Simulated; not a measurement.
# Ga2Pt2Mn2, PBE: a self-consistent calculation at fixed positions

Program: an electronic-structure code (development build), plane waves with its own PAW datasets. The cell is a slab in vacuum. It was generated, and needn't be a real material.

## Input

Lengths are in Å, energies in eV and positions fractional. Keys for the starting density, mixing and convergence are left out.

```yaml
crystal:
  lattice:
    - [4.30984, 0.0, 0.0]
    - [-2.216324, -3.695132, 0.0]
    - [0.0, 0.0, 17.170516]
  atoms:
    - { symbol: Ga, position: [0.670863, 0.303989, 0.273166] }
    - { symbol: Ga, position: [0.308048, 0.618519, 0.121755] }
    - { symbol: Pt, position: [0.610591, 0.283759, 0.110826] }
    - { symbol: Pt, position: [0.325298, 0.600895, 0.279072] }
    - { symbol: Mn, position: [0.991435, 0.961842, 0.044977] }
    - { symbol: Mn, position: [0.953488, 0.985125, 0.200764] }
kpoints:
  mp_grid: { grid: [5, 5, 1], shift: [0.0, 0.0, 0.0] }
magnetization:
  spin_polarized: false
scf:
  occupations: { method: fermi_dirac }
  lower_state_search: "off"
hamiltonian:
  pseudopotentials: { kind: paw }
  xc: pbe
basis:
  ecutwfc: 420
```

## Result

- Free energy: -40406.5814 eV per cell, -6734.4302 eV per atom (its zero depends on the PAW datasets)
- Energy extrapolated to zero smearing: -40406.3448 eV per cell
- Valence electrons: 92
- k-points at the start of the run: 13
- Spin: not polarised

Electrons near each atom are the smooth valence density's integral over a sphere (radii in Å: Ga 1.40, Pt 1.40, Mn 1.40). The spheres may overlap, only waves up to 11 Å⁻¹ are summed, and the values aren't ionic charges.

| Atom | Electrons |
|---|---|
| Ga 1 | 12.30 |
| Ga 2 | 12.40 |
| Pt 3 | 17.12 |
| Pt 4 | 17.06 |
| Mn 5 | 14.13 |
| Mn 6 | 14.38 |

Long-wave Fourier components of the smooth valence density, as the integral over the cell of the density times exp(-iG·r), in electrons:

| h k l | d, Å | Re | Im |
|---|---|---|---|
| 0 0 1 | 17.171 | 36.4 | -68.6 |
| 0 0 2 | 8.585 | -23.6 | -35.2 |
| 0 0 3 | 5.723 | -4.28 | -0.55 |
| 0 0 4 | 4.293 | 4.83 | -20.4 |
| 1 -1 0 | 3.750 | 4.34 | 3.36 |
| 1 0 0 | 3.696 | -1.36 | 0.21 |
| 0 1 0 | 3.695 | -0.94 | -3.81 |
| 1 -1 1 | 3.663 | 14.2 | -3.60 |
| 1 -1 -1 | 3.663 | 2.53 | -5.40 |
| 1 0 1 | 3.613 | 5.64 | 7.09 |
| 1 0 -1 | 3.613 | 6.29 | -3.37 |
| 0 1 1 | 3.612 | 5.71 | 4.22 |
| 0 1 -1 | 3.612 | 12.5 | -7.64 |
| 1 -1 2 | 3.436 | 3.51 | -15.2 |

This state isn't known to be the ground state. Spin polarisation was switched off, and a magnetic state may lie much lower.
